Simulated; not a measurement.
# Dy4GePb4Ni2, PBE: a self-consistent calculation at fixed positions

Program: an electronic-structure code (development build), plane waves with its own PAW datasets. The cell is a known structure type with other elements put in, then strained and with its atoms displaced. It was generated, and needn't be a real material.

## Input

Lengths are in Å, energies in eV and positions fractional. Keys for the starting density, mixing and convergence are left out.

```yaml
crystal:
  lattice:
    - [0.018945, 4.369271, 0.027705]
    - [8.068496, -2.150041, -0.029871]
    - [2.358141, -0.033614, -6.981773]
  atoms:
    - { symbol: Dy, position: [0.441195, 0.8204, 0.38271] }
    - { symbol: Dy, position: [0.573961, 0.182093, 0.603471] }
    - { symbol: Dy, position: [0.322499, 0.685256, 0.948104] }
    - { symbol: Dy, position: [0.681584, 0.315941, 0.056127] }
    - { symbol: Ge, position: [0.002629, 0.999401, 0.993928] }
    - { symbol: Pb, position: [0.195307, 0.413866, 0.723441] }
    - { symbol: Pb, position: [0.810234, 0.580978, 0.264637] }
    - { symbol: Pb, position: [0.073491, 0.142852, 0.326946] }
    - { symbol: Pb, position: [0.937281, 0.870875, 0.663418] }
    - { symbol: Ni, position: [0.22388, 0.429689, 0.360829] }
    - { symbol: Ni, position: [0.780077, 0.561052, 0.639136] }
kpoints:
  mp_grid: { grid: [4, 3, 3], shift: [0.0, 0.0, 0.5] }
magnetization:
  spin_polarized: false
scf:
  occupations: { method: fermi_dirac }
  lower_state_search: "off"
hamiltonian:
  pseudopotentials: { kind: paw }
  xc: pbe
basis:
  ecutwfc: 420
```

## Result

- Free energy: -106009.9133 eV per cell, -9637.2648 eV per atom (its zero depends on the PAW datasets)
- Energy extrapolated to zero smearing: -106008.3549 eV per cell
- Valence electrons: 186
- k-points at the start of the run: 19
- Spin: not polarised

Electrons near each atom are the smooth valence density's integral over a sphere (radii in Å: Dy 1.40, Ge 1.40, Pb 1.40, Ni 1.38). The spheres may overlap, only waves up to 11 Å⁻¹ are summed, and the values aren't ionic charges.

| Atom | Electrons |
|---|---|
| Dy 1 | 17.91 |
| Dy 2 | 17.96 |
| Dy 3 | 17.96 |
| Dy 4 | 17.97 |
| Ge 5 | 12.70 |
| Pb 6 | 12.40 |
| Pb 7 | 12.40 |
| Pb 8 | 12.43 |
| Pb 9 | 12.37 |
| Ni 10 | 17.93 |
| Ni 11 | 17.82 |

Long-wave Fourier components of the smooth valence density, as its integral over the cell times exp(-iG·r), in electrons:

| h k l | d, Å | Re | Im |
|---|---|---|---|
| 0 1 0 | 7.648 | -22.9 | -2.00 |
| 0 0 1 | 6.977 | -17.9 | -1.65 |
| 0 1 1 | 6.253 | -1.80 | 2.62 |
| 0 1 -1 | 4.485 | 8.03 | 1.53 |
| 1 0 0 | 4.215 | 0.61 | 0.54 |
| 1 -1 0 | 4.187 | -3.47 | 0.61 |
| 0 2 1 | 3.928 | -0.23 | 1.41 |
| 0 2 0 | 3.824 | -0.93 | 2.24 |
| 1 -1 -1 | 3.760 | -19.5 | -0.89 |
| 1 0 1 | 3.736 | -3.80 | 0.95 |
| 0 1 2 | 3.648 | -3.18 | 1.53 |
| 1 0 -1 | 3.491 | 18.0 | -2.24 |
| 0 0 2 | 3.488 | 6.42 | -1.16 |
| 1 -1 1 | 3.441 | 12.7 | -0.02 |

This state isn't known to be the ground state.
